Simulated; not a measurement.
# O6TaYBa2, a composed functional: a self-consistent calculation at fixed positions

Program: an electronic-structure code (development build), plane waves with its own PAW datasets. The cell is strained, with displaced atoms. It was generated, and needn't be a real material.

## Input

Lengths are in Å, energies in eV and positions fractional. Keys for the starting density, mixing and convergence are left out.

```yaml
crystal:
  lattice:
    - [0.002324, 5.776643, -0.004193]
    - [5.910101, 0.002324, 0.182663]
    - [2.826669, 2.892458, -4.035515]
  atoms:
    - { symbol: O, position: [0.265975, 0.210773, 0.025997] }
    - { symbol: O, position: [0.261719, 0.723851, 0.965061] }
    - { symbol: O, position: [0.737736, 0.776094, 0.990161] }
    - { symbol: O, position: [0.741638, 0.276594, 0.987341] }
    - { symbol: Ta, position: [0.494761, 0.49673, 0.018094] }
    - { symbol: O, position: [0.260482, 0.259862, 0.479604] }
    - { symbol: O, position: [0.734344, 0.754787, 0.526158] }
    - { symbol: "Y", position: [0.986415, 0.992011, 0.99827] }
    - { symbol: Ba, position: [0.766062, 0.262662, 0.487577] }
    - { symbol: Ba, position: [0.236453, 0.744531, 0.511831] }
kpoints:
  mp_grid: { grid: [4, 4, 5], shift: [0.5, 0.5, 0.0] }
magnetization:
  spin_polarized: false
scf:
  occupations: { method: fermi_dirac }
  lower_state_search: "off"
hamiltonian:
  pseudopotentials: { kind: paw }
  xc:
    exchange: { pbe: { weight: 1.0, kappa: 1.227, mu: 0.1421 } }
    correlation: lda
basis:
  ecutwfc: 420
```

## Result

- Free energy: -29064.5653 eV per cell, -2906.4565 eV per atom (its zero depends on the PAW datasets)
- Energy extrapolated to zero smearing: -29064.5653 eV per cell
- Valence electrons: 80
- k-points at the start of the run: 40
- Spin: not polarised

Electrons near each atom are the smooth valence density's integral over a sphere (radii in Å: O 0.95, Ta 1.40, Y 1.40, Ba 1.40). The spheres may overlap, only waves up to 11 Å⁻¹ are summed, and the values aren't ionic charges.

| Atom | Electrons |
|---|---|
| O 1 | 5.74 |
| O 2 | 5.81 |
| O 3 | 5.84 |
| O 4 | 5.81 |
| Ta 5 | 12.01 |
| O 6 | 5.83 |
| O 7 | 5.77 |
| Y 8 | 9.58 |
| Ba 9 | 7.43 |
| Ba 10 | 7.44 |

Long-wave Fourier components of the smooth valence density, as the integral over the cell of the density times exp(-iG·r), in electrons:

| h k l | d, Å | Re | Im |
|---|---|---|---|
| 0 1 0 | 4.945 | -2.04 | 0.34 |
| 1 0 1 | 4.733 | -4.59 | 1.55 |
| 1 0 0 | 4.726 | -2.97 | 0.34 |
| 0 1 1 | 4.662 | -4.67 | 0.92 |
| 1 1 1 | 4.130 | 15.1 | 1.99 |
| 1 -1 0 | 4.126 | 15.2 | 0.40 |
| 0 0 1 | 4.119 | 15.3 | 0.32 |
| 1 -1 1 | 2.982 | 8.83 | -2.84 |
| 1 1 0 | 2.980 | 9.29 | 0.76 |
| 0 2 1 | 2.951 | 10.3 | -2.66 |
| 2 0 1 | 2.888 | 9.14 | 0.16 |
| 1 1 2 | 2.856 | 8.06 | 3.23 |
| 1 -1 -1 | 2.852 | 9.06 | 1.60 |
| 0 1 -1 | 2.551 | 2.90 | -0.24 |

This state isn't known to be the ground state.
